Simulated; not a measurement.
# O12Sr4Cu2Mo2, PBE +U: a self-consistent calculation at fixed positions

Program: an electronic-structure code (development build), plane waves with its own PAW datasets. The cell is a known structure type with other elements put in, at an estimated volume. It was generated, and needn't be a real material.

## Input

Lengths are in Å, energies in eV and positions fractional. Keys for the starting density, mixing and convergence are left out.

```yaml
crystal:
  lattice:
    - [2.67172039, 8.01516117, -4.14185931]
    - [5.34344078, 0.0, 0.0]
    - [-2.67172039, 2.67172039, 4.14185931]
  atoms:
    - { symbol: O, position: [0.38695, 0.2261, 0.83915] }
    - { symbol: O, position: [0.88695, 0.2261, 0.33915] }
    - { symbol: O, position: [0.11305, 0.7739, 0.66085] }
    - { symbol: O, position: [0.61305, 0.7739, 0.16085] }
    - { symbol: Sr, position: [0.125, 0.25, 0.625] }
    - { symbol: Sr, position: [0.625, 0.25, 0.125] }
    - { symbol: Sr, position: [0.375, 0.75, 0.875] }
    - { symbol: Sr, position: [0.875, 0.75, 0.375] }
    - { symbol: O, position: [0.1436, 0.207, 0.1436] }
    - { symbol: O, position: [0.6436, 0.207, 0.6436] }
    - { symbol: O, position: [0.1035, 0.7128, 0.1035] }
    - { symbol: O, position: [0.6035, 0.7128, 0.6035] }
    - { symbol: O, position: [0.3564, 0.793, 0.3564] }
    - { symbol: O, position: [0.8564, 0.793, 0.8564] }
    - { symbol: O, position: [0.3965, 0.2872, 0.3965] }
    - { symbol: O, position: [0.8965, 0.2872, 0.8965] }
    - { symbol: Cu, position: [0.25, 0.5, 0.25], spin: 1.0 }
    - { symbol: Cu, position: [0.75, 0.5, 0.75], spin: 1.0 }
    - { symbol: Mo, position: [0.0, 0.0, 0.0], spin: 2.0 }
    - { symbol: Mo, position: [0.5, 0.0, 0.5], spin: 2.0 }
kpoints:
  mp_grid: { grid: [2, 4, 4], shift: [0.5, 0.5, 0.5] }
magnetization:
  spin_polarized: true
scf:
  occupations: { method: fermi_dirac }
hamiltonian:
  pseudopotentials: { kind: paw }
  xc: pbe
  hubbard:
    projectors: all-electron-ortho-atomic
    sites:
      - { species: Cu, l: d, u: 6.48, j: 0.44 }
      - { species: Mo, l: d, u: 3.27, j: 0.77 }
total_charge: 2
basis:
  ecutwfc: 420
```

## Result

- Free energy: -44173.8732 eV per cell, -2208.6937 eV per atom (its zero depends on the PAW datasets)
- Energy extrapolated to zero smearing: -44173.7225 eV per cell
- Valence electrons: 176
- k-points at the start of the run: 16
- Spin: collinear
- Total spin moment of the cell: about 1.9 μB

Electrons near each atom are the smooth valence density's integral over a sphere (radii in Å: O 0.95, Sr 1.40, Cu 1.40, Mo 1.40). The spheres may overlap, only waves up to 11 Å⁻¹ are summed, and the values aren't ionic charges. The spin moments are the program's own, from other spheres that don't overlap.

| Atom | Electrons | Spin moment, μB |
|---|---|---|
| O 1 | 5.69 | 0.07 |
| O 2 | 5.69 | 0.07 |
| O 3 | 5.69 | 0.07 |
| O 4 | 5.69 | 0.07 |
| Sr 5 | 8.01 | 0.00 |
| Sr 6 | 8.01 | 0.00 |
| Sr 7 | 8.01 | 0.00 |
| Sr 8 | 8.01 | 0.00 |
| O 9 | 5.70 | 0.02 |
| O 10 | 5.70 | 0.02 |
| O 11 | 5.70 | 0.02 |
| O 12 | 5.70 | 0.02 |
| O 13 | 5.70 | 0.02 |
| O 14 | 5.70 | 0.02 |
| O 15 | 5.70 | 0.02 |
| O 16 | 5.70 | 0.02 |
| Cu 17 | 19.10 | 0.64 |
| Cu 18 | 19.10 | 0.64 |
| Mo 19 | 14.02 | 0.02 |
| Mo 20 | 14.02 | 0.02 |

Long-wave Fourier components of the smooth valence density, as its integral over the cell times exp(-iG·r), in electrons:

| h k l | d, Å | Re | Im |
|---|---|---|---|
| 1 0 1 | 4.490 | -8.72 | 0.00 |
| 2 0 0 | 4.490 | -8.72 | 0.00 |
| 0 1 0 | 4.490 | -8.72 | 0.00 |
| 1 1 -1 | 4.490 | -8.72 | 0.00 |
| 1 0 -1 | 4.142 | 47.9 | 0.00 |
| 1 -1 1 | 3.778 | 43.6 | 0.00 |
| 2 1 0 | 3.778 | 43.6 | 0.00 |
| 0 1 -2 | 2.791 | 40.1 | 0.00 |
| 1 1 1 | 2.791 | 40.1 | 0.00 |
| 2 -1 0 | 2.791 | 40.1 | 0.00 |
| 3 1 -1 | 2.791 | 40.1 | 0.00 |
| 3 0 1 | 2.672 | 44.2 | 0.00 |
| 1 2 -1 | 2.672 | 44.2 | 0.00 |
| 0 0 2 | 2.453 | -20.3 | 0.00 |

This state isn't known to be the ground state.
